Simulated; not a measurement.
# RhNi3B4Y3C3, a composed functional: a self-consistent calculation at fixed positions

Program: an electronic-structure code (development build), plane waves with its own PAW datasets. The cell is a crystal's, with a point defect. It was generated, and needn't be a real material.

## Input

Lengths are in Å, energies in eV and positions fractional. Keys for the starting density, mixing and convergence are left out.

```yaml
crystal:
  lattice:
    - [-0.052194, 3.607292, 0.058791]
    - [3.448776, -0.052194, -0.085434]
    - [2.006077, 1.565749, -12.726107]
  atoms:
    - { symbol: Rh, position: [0.142795, 0.643814, 0.807429] }
    - { symbol: Ni, position: [0.618013, 0.100158, 0.794206] }
    - { symbol: Ni, position: [0.896904, 0.440205, 0.204587] }
    - { symbol: Ni, position: [0.4286, 0.918262, 0.201639] }
    - { symbol: B, position: [0.139357, 0.159652, 0.706307] }
    - { symbol: B, position: [0.872907, 0.870647, 0.293529] }
    - { symbol: B, position: [0.578746, 0.571157, 0.888098] }
    - { symbol: B, position: [0.441811, 0.476933, 0.097918] }
    - { symbol: "Y", position: [0.059414, 0.013374, 0.002841] }
    - { symbol: C, position: [0.218929, 0.217122, 0.595224] }
    - { symbol: C, position: [0.775089, 0.738772, 0.409123] }
    - { symbol: C, position: [0.516982, 0.534441, 0.003113] }
    - { symbol: "Y", position: [0.310832, 0.252956, 0.410073] }
    - { symbol: "Y", position: [0.663905, 0.701238, 0.608245] }
kpoints:
  mp_grid: { grid: [5, 5, 2], shift: [0.0, 0.0, 0.5] }
magnetization:
  spin_polarized: false
scf:
  occupations: { method: fermi_dirac }
  lower_state_search: "off"
hamiltonian:
  pseudopotentials: { kind: paw }
  xc: { exchange: r2scan, correlation: pbe }
basis:
  ecutwfc: 500
```

## Result

- Free energy: -36913.5859 eV per cell, -2636.6847 eV per atom (its zero depends on the PAW datasets)
- Energy extrapolated to zero smearing: -36913.5354 eV per cell
- Valence electrons: 128
- k-points at the start of the run: 25
- Spin: not polarised

Electrons near each atom are the smooth valence density's integral over a sphere (radii in Å: Rh 1.40, Ni 1.38, B 1.15, Y 1.40, C 1.06). The spheres may overlap, only waves up to 11 Å⁻¹ are summed, and the values aren't ionic charges.

| Atom | Electrons |
|---|---|
| Rh 1 | 17.05 |
| Ni 2 | 18.48 |
| Ni 3 | 18.08 |
| Ni 4 | 18.06 |
| B 5 | 3.71 |
| B 6 | 3.39 |
| B 7 | 3.72 |
| B 8 | 4.03 |
| Y 9 | 9.05 |
| C 10 | 4.17 |
| C 11 | 4.02 |
| C 12 | 4.77 |
| Y 13 | 9.07 |
| Y 14 | 9.08 |

Long-wave Fourier components of the smooth valence density, as its integral over the cell times exp(-iG·r), in electrons:

| h k l | d, Å | Re | Im |
|---|---|---|---|
| 0 0 1 | 12.696 | 14.8 | -0.37 |
| 0 0 2 | 6.348 | -35.5 | -0.88 |
| 0 0 3 | 4.232 | -30.3 | 1.42 |
| 1 0 0 | 3.585 | -7.25 | 0.50 |
| 1 0 1 | 3.553 | 2.50 | -4.05 |
| 0 1 1 | 3.436 | 1.27 | 7.00 |
| 0 1 0 | 3.392 | 4.05 | 2.70 |
| 1 0 -1 | 3.355 | 2.40 | 1.71 |
| 1 0 2 | 3.279 | 7.66 | -5.27 |
| 0 1 2 | 3.246 | 0.08 | 0.59 |
| 0 0 4 | 3.174 | 12.9 | 3.28 |
| 0 1 -1 | 3.138 | 2.41 | -1.94 |
| 1 0 -2 | 2.985 | -0.21 | -7.36 |
| 0 1 3 | 2.917 | -6.96 | -7.45 |

This state isn't known to be the ground state.
